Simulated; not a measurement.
# TiSbNi, r2SCAN: a self-consistent calculation at fixed positions

Program: an electronic-structure code (development build), plane waves with its own PAW datasets. The cell matches entry 1538125 of the Crystallography Open Database, at 0.971 times its volume per atom.

## Input

Lengths are in Å, energies in eV and positions fractional. Keys for the starting density, mixing and convergence are left out.

```yaml
crystal:
  lattice:
    - [0.0, 2.906855, 2.906855]
    - [2.906855, 0.0, 2.906855]
    - [2.906855, 2.906855, 0.0]
  atoms:
    - { symbol: Ti, position: [0.25, 0.25, 0.25] }
    - { symbol: Sb, position: [0.5, 0.5, 0.5] }
    - { symbol: Ni, position: [0.0, 0.0, 0.0] }
kpoints:
  mp_grid: { grid: [5, 5, 5], shift: [0.0, 0.0, 0.0] }
magnetization:
  spin_polarized: false
scf:
  occupations: { method: gaussian, width: 0.0358 }
  lower_state_search: "off"
hamiltonian:
  pseudopotentials: { kind: paw }
  xc: r2scan
basis:
  ecutwfc: 500
```

## Result

- Free energy: -14848.3598 eV per cell, -4949.4533 eV per atom (its zero depends on the PAW datasets)
- Energy extrapolated to zero smearing: -14848.3585 eV per cell
- Valence electrons: 45
- k-points at the start of the run: 10
- Spin: not polarised

Electrons near each atom are the smooth valence density's integral over a sphere (radii in Å: Ti 1.40, Sb 1.40, Ni 1.38). The spheres may overlap, only waves up to 11 Å⁻¹ are summed, and the values aren't ionic charges.

| Atom | Electrons |
|---|---|
| Ti 1 | 11.47 |
| Sb 2 | 13.52 |
| Ni 3 | 17.74 |

Long-wave Fourier components of the smooth valence density, as its integral over the cell times exp(-iG·r), in electrons:

| h k l | d, Å | Re | Im |
|---|---|---|---|
| 0 0 1 | 3.357 | 4.64 | -7.94 |
| 0 1 0 | 3.357 | 4.64 | -7.94 |
| 1 0 0 | 3.357 | 4.64 | -7.94 |
| 1 1 1 | 3.357 | 4.64 | 7.94 |
| 0 1 1 | 2.907 | 15.0 | 0.00 |
| 1 0 1 | 2.907 | 15.0 | 0.00 |
| 1 1 0 | 2.907 | 15.0 | 0.00 |
| 0 1 -1 | 2.055 | 21.8 | 0.00 |
| 1 0 -1 | 2.055 | 21.8 | 0.00 |
| 1 1 2 | 2.055 | 21.8 | 0.00 |
| 1 -1 0 | 2.055 | 21.8 | 0.00 |
| 1 2 1 | 2.055 | 21.8 | 0.00 |
| 2 1 1 | 2.055 | 21.8 | 0.00 |
| 0 1 2 | 1.753 | 4.40 | 3.94 |

This state isn't known to be the ground state.
